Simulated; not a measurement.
# Sc4Si4Sm4, PBE: a self-consistent calculation at fixed positions

Program: an electronic-structure code (development build), plane waves with its own PAW datasets. The cell is strained, with displaced atoms. It was generated, and needn't be a real material.

## Input

Lengths are in Å, energies in eV and positions fractional. Keys for the starting density, mixing and convergence are left out.

```yaml
crystal:
  lattice:
    - [0.159591, 8.799424, 0.029651]
    - [4.32922, 0.079795, -0.062783]
    - [2.319302, 2.212646, -7.520776]
  atoms:
    - { symbol: Sc, position: [0.245576, 0.988629, 0.003496] }
    - { symbol: Sc, position: [0.749479, 0.012505, 0.004433] }
    - { symbol: Sc, position: [0.997235, 0.493336, 0.002902] }
    - { symbol: Sc, position: [0.496227, 0.502837, 0.010127] }
    - { symbol: Si, position: [0.062529, 0.11431, 0.761149] }
    - { symbol: Si, position: [0.553359, 0.131026, 0.756573] }
    - { symbol: Si, position: [0.445565, 0.873479, 0.240978] }
    - { symbol: Si, position: [0.934247, 0.892909, 0.237704] }
    - { symbol: Sm, position: [0.168731, 0.318352, 0.343298] }
    - { symbol: Sm, position: [0.654008, 0.305459, 0.349466] }
    - { symbol: Sm, position: [0.334995, 0.669059, 0.650293] }
    - { symbol: Sm, position: [0.841396, 0.683464, 0.647518] }
kpoints:
  mp_grid: { grid: [2, 5, 3], shift: [0.5, 0.0, 0.5] }
magnetization:
  spin_polarized: false
scf:
  occupations: { method: fermi_dirac }
  lower_state_search: "off"
hamiltonian:
  pseudopotentials: { kind: paw }
  xc: pbe
basis:
  ecutwfc: 420
```

## Result

- Free energy: -44053.3900 eV per cell, -3671.1158 eV per atom (its zero depends on the PAW datasets)
- Energy extrapolated to zero smearing: -44051.6807 eV per cell
- Valence electrons: 124
- k-points at the start of the run: 15
- Spin: not polarised

Electrons near each atom are the smooth valence density's integral over a sphere (radii in Å: Sc 1.40, Si 1.40, Sm 1.40). The spheres may overlap, only waves up to 11 Å⁻¹ are summed, and the values aren't ionic charges.

| Atom | Electrons |
|---|---|
| Sc 1 | 9.62 |
| Sc 2 | 9.61 |
| Sc 3 | 9.64 |
| Sc 4 | 9.62 |
| Si 5 | 3.32 |
| Si 6 | 3.29 |
| Si 7 | 3.37 |
| Si 8 | 3.35 |
| Sm 9 | 13.69 |
| Sm 10 | 13.70 |
| Sm 11 | 13.68 |
| Sm 12 | 13.66 |

Long-wave Fourier components of the smooth valence density, as its integral over the cell times exp(-iG·r), in electrons:

| h k l | d, Å | Re | Im |
|---|---|---|---|
| 1 0 0 | 8.457 | -0.57 | -1.04 |
| 0 0 1 | 7.494 | 7.35 | -1.79 |
| 1 0 1 | 6.576 | 0.85 | 1.44 |
| 1 0 -1 | 4.972 | 0.81 | -1.38 |
| 2 0 0 | 4.229 | -13.5 | 0.26 |
| 2 0 1 | 4.211 | -15.0 | -0.38 |
| 0 1 1 | 4.190 | -16.2 | -1.24 |
| 0 1 0 | 4.123 | -12.3 | -1.08 |
| 1 1 1 | 3.918 | 1.60 | -2.07 |
| 1 0 2 | 3.838 | 0.62 | 0.51 |
| 1 -1 0 | 3.781 | -0.12 | 0.76 |
| 0 0 2 | 3.747 | 8.75 | -2.50 |
| 1 1 0 | 3.635 | 1.29 | 2.70 |
| 1 -1 -1 | 3.610 | -1.52 | 0.99 |

This state isn't known to be the ground state.
